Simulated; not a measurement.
# CsISe3, PBE: a self-consistent calculation at fixed positions

Program: an electronic-structure code (development build), plane waves with its own PAW datasets. The cell is a known structure type with other elements put in, at an estimated volume. It was generated, and needn't be a real material.

## Input

Lengths are in Å, energies in eV and positions fractional. Keys for the starting density, mixing and convergence are left out.

```yaml
crystal:
  lattice:
    - [5.265921, 0.0, 0.0]
    - [0.0, 5.265921, 0.0]
    - [0.0, 0.0, 5.265921]
  atoms:
    - { symbol: Cs, position: [0.0, 0.0, 0.0] }
    - { symbol: I, position: [0.5, 0.5, 0.5] }
    - { symbol: Se, position: [0.5, 0.5, 0.0] }
    - { symbol: Se, position: [0.0, 0.5, 0.5] }
    - { symbol: Se, position: [0.5, 0.0, 0.5] }
kpoints:
  mp_grid: { grid: [4, 4, 4], shift: [0.0, 0.0, 0.0] }
magnetization:
  spin_polarized: false
scf:
  occupations: { method: fermi_dirac, width: 0.0286 }
  lower_state_search: "off"
hamiltonian:
  pseudopotentials: { kind: paw }
  xc: pbe
basis:
  ecutwfc: 420
```

## Result

- Free energy: -29590.3621 eV per cell, -5918.0724 eV per atom (its zero depends on the PAW datasets)
- Energy extrapolated to zero smearing: -29590.3589 eV per cell
- Valence electrons: 74
- k-points at the start of the run: 10
- Spin: not polarised

Electrons near each atom are the smooth valence density's integral over a sphere (radii in Å: Cs 1.40, I 1.40, Se 1.40). The spheres may overlap, only waves up to 11 Å⁻¹ are summed, and the values aren't ionic charges.

| Atom | Electrons |
|---|---|
| Cs 1 | 6.79 |
| I 2 | 15.20 |
| Se 3 | 15.01 |
| Se 4 | 15.01 |
| Se 5 | 15.01 |

Long-wave Fourier components of the smooth valence density, as its integral over the cell times exp(-iG·r), in electrons:

| h k l | d, Å | Re | Im |
|---|---|---|---|
| 0 0 1 | 5.266 | -21.6 | 0.00 |
| 0 1 0 | 5.266 | -21.6 | 0.00 |
| 1 0 0 | 5.266 | -21.6 | 0.00 |
| 0 1 1 | 3.724 | 3.60 | 0.00 |
| 0 1 -1 | 3.724 | 3.60 | 0.00 |
| 1 0 1 | 3.724 | 3.60 | 0.00 |
| 1 0 -1 | 3.724 | 3.60 | 0.00 |
| 1 1 0 | 3.724 | 3.60 | 0.00 |
| 1 -1 0 | 3.724 | 3.60 | 0.00 |
| 1 1 1 | 3.040 | 25.8 | 0.00 |
| 1 1 -1 | 3.040 | 25.8 | 0.00 |
| 1 -1 1 | 3.040 | 25.8 | 0.00 |
| 1 -1 -1 | 3.040 | 25.8 | 0.00 |
| 0 0 2 | 2.633 | 40.8 | 0.00 |

This state isn't known to be the ground state.
